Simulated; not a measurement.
# YSiB5, a composed functional: a self-consistent calculation at fixed positions

Program: an electronic-structure code (development build), plane waves with its own PAW datasets. The cell is a crystal's, with a point defect. It was generated, and needn't be a real material.

## Input

Lengths are in Å, energies in eV and positions fractional. Keys for the starting density, mixing and convergence are left out.

```yaml
crystal:
  lattice:
    - [4.134386, 0.078229, 0.063044]
    - [0.078229, 4.248088, 0.02389]
    - [0.063044, 0.02389, 4.210899]
  atoms:
    - { symbol: "Y", position: [0.005454, 0.029683, 0.973846] }
    - { symbol: Si, position: [0.215072, 0.505996, 0.508055] }
    - { symbol: B, position: [0.522274, 0.174479, 0.510137] }
    - { symbol: B, position: [0.79073, 0.497257, 0.515903] }
    - { symbol: B, position: [0.469027, 0.809724, 0.478955] }
    - { symbol: B, position: [0.517902, 0.486368, 0.214405] }
    - { symbol: B, position: [0.499052, 0.520187, 0.789157] }
kpoints:
  mp_grid: { grid: [4, 4, 4], shift: [0.0, 0.5, 0.5] }
magnetization:
  spin_polarized: false
scf:
  occupations: { method: fermi_dirac, width: 0.0204 }
  lower_state_search: "off"
hamiltonian:
  pseudopotentials: { kind: paw }
  xc: { exchange: r2scan, correlation: pbe }
basis:
  ecutwfc: 500
```

## Result

- Free energy: -5278.8077 eV per cell, -754.1154 eV per atom (its zero depends on the PAW datasets)
- Energy extrapolated to zero smearing: -5278.8059 eV per cell
- Valence electrons: 30
- k-points at the start of the run: 32
- Spin: not polarised

Electrons near each atom are the smooth valence density's integral over a sphere (radii in Å: Y 1.40, Si 1.40, B 1.15). The spheres may overlap, only waves up to 11 Å⁻¹ are summed, and the values aren't ionic charges.

| Atom | Electrons |
|---|---|
| Y 1 | 8.76 |
| Si 2 | 5.85 |
| B 3 | 3.59 |
| B 4 | 3.79 |
| B 5 | 3.80 |
| B 6 | 3.65 |
| B 7 | 3.72 |

Long-wave Fourier components of the smooth valence density, as its integral over the cell times exp(-iG·r), in electrons:

| h k l | d, Å | Re | Im |
|---|---|---|---|
| 0 1 0 | 4.246 | 0.26 | -1.12 |
| 0 0 1 | 4.209 | -0.46 | 1.37 |
| 1 0 0 | 4.131 | -0.09 | -0.24 |
| 1 1 0 | 3.017 | 6.74 | -1.71 |
| 0 1 1 | 3.005 | 5.88 | -0.45 |
| 1 0 1 | 2.993 | 6.64 | 0.73 |
| 0 1 -1 | 2.974 | 5.51 | -1.65 |
| 1 -1 0 | 2.907 | 5.41 | 0.44 |
| 1 0 -1 | 2.905 | 6.24 | -1.32 |
| 1 1 1 | 2.487 | 5.43 | 0.16 |
| 1 1 -1 | 2.419 | 4.87 | -0.99 |
| 1 -1 1 | 2.408 | 5.53 | 1.59 |
| 1 -1 -1 | 2.377 | 5.76 | 0.33 |
| 0 2 0 | 2.123 | 4.46 | -1.30 |

This state isn't known to be the ground state.
